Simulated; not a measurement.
# Cs2TiCrCl6, r2SCAN: a self-consistent calculation at fixed positions

Program: an electronic-structure code (development build), plane waves with its own PAW datasets. The cell is a crystal's, with a point defect. It was generated, and needn't be a real material.

## Input

Lengths are in Å, energies in eV and positions fractional. Keys for the starting density, mixing and convergence are left out.

```yaml
crystal:
  lattice:
    - [3.581601, 6.161758, 0.00223]
    - [-3.614029, 6.180481, 0.015204]
    - [-0.011128, 0.008634, 6.259226]
  atoms:
    - { symbol: Cs, position: [0.295031, 0.351649, 0.761888] }
    - { symbol: Cs, position: [0.687125, 0.647483, 0.296297] }
    - { symbol: Ti, position: [0.023246, 0.004412, 0.004768] }
    - { symbol: Cr, position: [0.029936, 0.964021, 0.511952] }
    - { symbol: Cl, position: [0.190644, 0.652227, 0.287591] }
    - { symbol: Cl, position: [0.387004, 0.803912, 0.790931] }
    - { symbol: Cl, position: [0.162968, 0.161733, 0.271358] }
    - { symbol: Cl, position: [0.869312, 0.281702, 0.762608] }
    - { symbol: Cl, position: [0.631752, 0.200412, 0.294988] }
    - { symbol: Cl, position: [0.840883, 0.820649, 0.757353] }
kpoints:
  mp_grid: { grid: [3, 3, 3], shift: [0.5, 0.0, 0.5] }
magnetization:
  spin_polarized: false
scf:
  occupations: { method: fermi_dirac, width: 0.0773 }
  lower_state_search: "off"
hamiltonian:
  pseudopotentials: { kind: paw }
  xc: r2scan
basis:
  ecutwfc: 500
```

## Result

- Free energy: -23774.8855 eV per cell, -2377.4886 eV per atom (its zero depends on the PAW datasets)
- Energy extrapolated to zero smearing: -23774.7297 eV per cell
- Valence electrons: 86
- k-points at the start of the run: 14
- Spin: not polarised

Electrons near each atom are the smooth valence density's integral over a sphere (radii in Å: Cs 1.40, Ti 1.40, Cr 1.40, Cl 1.28). The spheres may overlap, only waves up to 11 Å⁻¹ are summed, and the values aren't ionic charges.

| Atom | Electrons |
|---|---|
| Cs 1 | 6.69 |
| Cs 2 | 6.69 |
| Ti 3 | 10.62 |
| Cr 4 | 12.97 |
| Cl 5 | 6.25 |
| Cl 6 | 6.20 |
| Cl 7 | 6.25 |
| Cl 8 | 6.30 |
| Cl 9 | 6.18 |
| Cl 10 | 6.23 |

Long-wave Fourier components of the smooth valence density, as its integral over the cell times exp(-iG·r), in electrons:

| h k l | d, Å | Re | Im |
|---|---|---|---|
| 0 0 1 | 6.259 | -5.24 | 1.09 |
| 0 1 0 | 6.230 | 19.4 | 1.79 |
| 1 0 0 | 6.202 | 21.9 | -4.82 |
| 1 1 0 | 6.171 | 21.2 | -2.13 |
| 0 1 1 | 4.426 | -2.35 | -0.24 |
| 1 0 -1 | 4.409 | -1.63 | -3.14 |
| 0 1 -1 | 4.406 | 0.48 | -4.29 |
| 1 0 1 | 4.402 | -2.53 | 1.75 |
| 1 1 1 | 4.401 | -2.41 | -4.32 |
| 1 1 -1 | 4.388 | -2.25 | -2.58 |
| 1 -1 0 | 3.598 | 18.2 | -1.66 |
| 1 2 0 | 3.579 | 17.6 | -2.01 |
| 2 1 0 | 3.563 | 17.4 | -3.93 |
| 0 0 2 | 3.130 | -9.89 | 7.97 |

This state isn't known to be the ground state.
